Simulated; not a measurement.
# SrBr, r2SCAN: a self-consistent calculation at fixed positions

Program: an electronic-structure code (development build), plane waves with its own PAW datasets. The cell is a known structure type with other elements put in, at an estimated volume. It was generated, and needn't be a real material.

## Input

Lengths are in Å, energies in eV and positions fractional. Keys for the starting density, mixing and convergence are left out.

```yaml
crystal:
  lattice:
    - [0.0, 3.297885, 3.297885]
    - [3.297885, 0.0, 3.297885]
    - [3.297885, 3.297885, 0.0]
  atoms:
    - { symbol: Sr, position: [0.0, 0.0, 0.0] }
    - { symbol: Br, position: [0.5, 0.5, 0.5] }
kpoints:
  mp_grid: { grid: [5, 5, 5], shift: [0.0, 0.0, 0.0] }
magnetization:
  spin_polarized: false
scf:
  occupations: { method: fermi_dirac }
  lower_state_search: "off"
hamiltonian:
  pseudopotentials: { kind: paw }
  xc: r2scan
basis:
  ecutwfc: 500
```

## Result

- Free energy: -6350.9486 eV per cell, -3175.4743 eV per atom (its zero depends on the PAW datasets)
- Energy extrapolated to zero smearing: -6350.9207 eV per cell
- Valence electrons: 17
- k-points at the start of the run: 10
- Spin: not polarised

Electrons near each atom are the smooth valence density's integral over a sphere (radii in Å: Sr 1.40, Br 1.40). The spheres may overlap, only waves up to 11 Å⁻¹ are summed, and the values aren't ionic charges.

| Atom | Electrons |
|---|---|
| Sr 1 | 7.99 |
| Br 2 | 6.11 |

Long-wave Fourier components of the smooth valence density, as its integral over the cell times exp(-iG·r), in electrons:

| h k l | d, Å | Re | Im |
|---|---|---|---|
| 0 1 0 | 3.808 | 1.76 | 0.00 |
| 1 0 0 | 3.808 | 1.76 | 0.00 |
| 1 1 1 | 3.808 | 1.76 | 0.00 |
| 0 0 1 | 3.808 | 1.76 | 0.00 |
| 1 1 0 | 3.298 | 8.42 | 0.00 |
| 0 1 1 | 3.298 | 8.42 | 0.00 |
| 1 0 1 | 3.298 | 8.42 | 0.00 |
| 1 -1 0 | 2.332 | 4.73 | 0.00 |
| 0 1 -1 | 2.332 | 4.73 | 0.00 |
| 1 0 -1 | 2.332 | 4.73 | 0.00 |
| 1 2 1 | 2.332 | 4.73 | 0.00 |
| 2 1 1 | 2.332 | 4.73 | 0.00 |
| 1 1 2 | 2.332 | 4.73 | 0.00 |
| 0 2 1 | 1.989 | 1.60 | 0.00 |

This state isn't known to be the ground state.
